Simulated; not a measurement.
# B2La5N6, revPBE: a self-consistent calculation at fixed positions

Program: an electronic-structure code (development build), plane waves with its own PAW datasets. The cell is a slab in vacuum. It was generated, and needn't be a real material.

## Input

Lengths are in Å, energies in eV and positions fractional. Keys for the starting density, mixing and convergence are left out.

```yaml
crystal:
  lattice:
    - [6.482064, 0.0, 0.0]
    - [2.234256, 8.466191, 0.0]
    - [0.0, 0.0, 20.39379539]
  atoms:
    - { symbol: B, position: [0.840379, 0.593893, 0.46859838] }
    - { symbol: B, position: [0.039337, 0.433624, 0.48545646] }
    - { symbol: La, position: [0.629153, 0.400032, 0.54077548] }
    - { symbol: La, position: [0.08335, 0.662208, 0.58320657] }
    - { symbol: La, position: [0.51127, 0.838802, 0.52929934] }
    - { symbol: La, position: [0.369651, 0.192273, 0.42551287] }
    - { symbol: "N", position: [0.983603, 0.271199, 0.47971764] }
    - { symbol: "N", position: [0.896749, 0.754823, 0.47087573] }
    - { symbol: "N", position: [0.566573, 0.098832, 0.53496979] }
    - { symbol: "N", position: [0.315537, 0.920038, 0.41679343] }
    - { symbol: La, position: [0.938352, 0.01382, 0.47474895] }
    - { symbol: "N", position: [0.251208, 0.433574, 0.50723139] }
    - { symbol: "N", position: [0.628449, 0.589764, 0.44563632] }
kpoints:
  mp_grid: { grid: [3, 2, 1], shift: [0.0, 0.0, 0.0] }
magnetization:
  spin_polarized: false
scf:
  occupations: { method: cold, width: 0.1993 }
  lower_state_search: "off"
hamiltonian:
  pseudopotentials: { kind: paw }
  xc: revpbe
efield:
  axis: 3
  dipole_correction: true
basis:
  ecutwfc: 420
```

## Result

- Free energy: -33912.1275 eV per cell, -2608.6252 eV per atom (its zero depends on the PAW datasets)
- Energy extrapolated to zero smearing: -33912.1399 eV per cell
- Valence electrons: 91
- k-points at the start of the run: 4
- Spin: not polarised

Electrons near each atom are the smooth valence density's integral over a sphere (radii in Å: B 1.15, La 1.40, N 1.02). The spheres may overlap, only waves up to 11 Å⁻¹ are summed, and the values aren't ionic charges.

| Atom | Electrons |
|---|---|
| B 1 | 3.88 |
| B 2 | 3.86 |
| La 3 | 8.22 |
| La 4 | 8.21 |
| La 5 | 8.28 |
| La 6 | 8.24 |
| N 7 | 4.88 |
| N 8 | 4.85 |
| N 9 | 4.62 |
| N 10 | 4.49 |
| La 11 | 8.33 |
| N 12 | 4.95 |
| N 13 | 4.78 |

Long-wave Fourier components of the smooth valence density, as the integral over the cell of the density times exp(-iG·r), in electrons:

| h k l | d, Å | Re | Im |
|---|---|---|---|
| 0 0 1 | 20.394 | -84.9 | -1.83 |
| 0 0 2 | 10.197 | 68.5 | 3.65 |
| 0 1 0 | 8.466 | -0.34 | 1.80 |
| 0 1 1 | 7.819 | -3.94 | -6.67 |
| 0 1 -1 | 7.819 | 4.73 | 4.51 |
| 0 0 3 | 6.798 | -47.3 | -5.03 |
| 0 1 2 | 6.514 | 6.18 | 8.37 |
| 0 1 -2 | 6.514 | -7.37 | -9.76 |
| 1 0 0 | 6.268 | -2.43 | 0.61 |
| 1 0 1 | 5.991 | -0.18 | -0.67 |
| 1 0 -1 | 5.991 | 4.22 | -2.83 |
| 1 1 0 | 5.794 | -7.14 | 1.82 |
| 1 1 1 | 5.573 | 0.67 | 1.34 |
| 1 1 -1 | 5.573 | 12.4 | -4.36 |

This state isn't known to be the ground state.
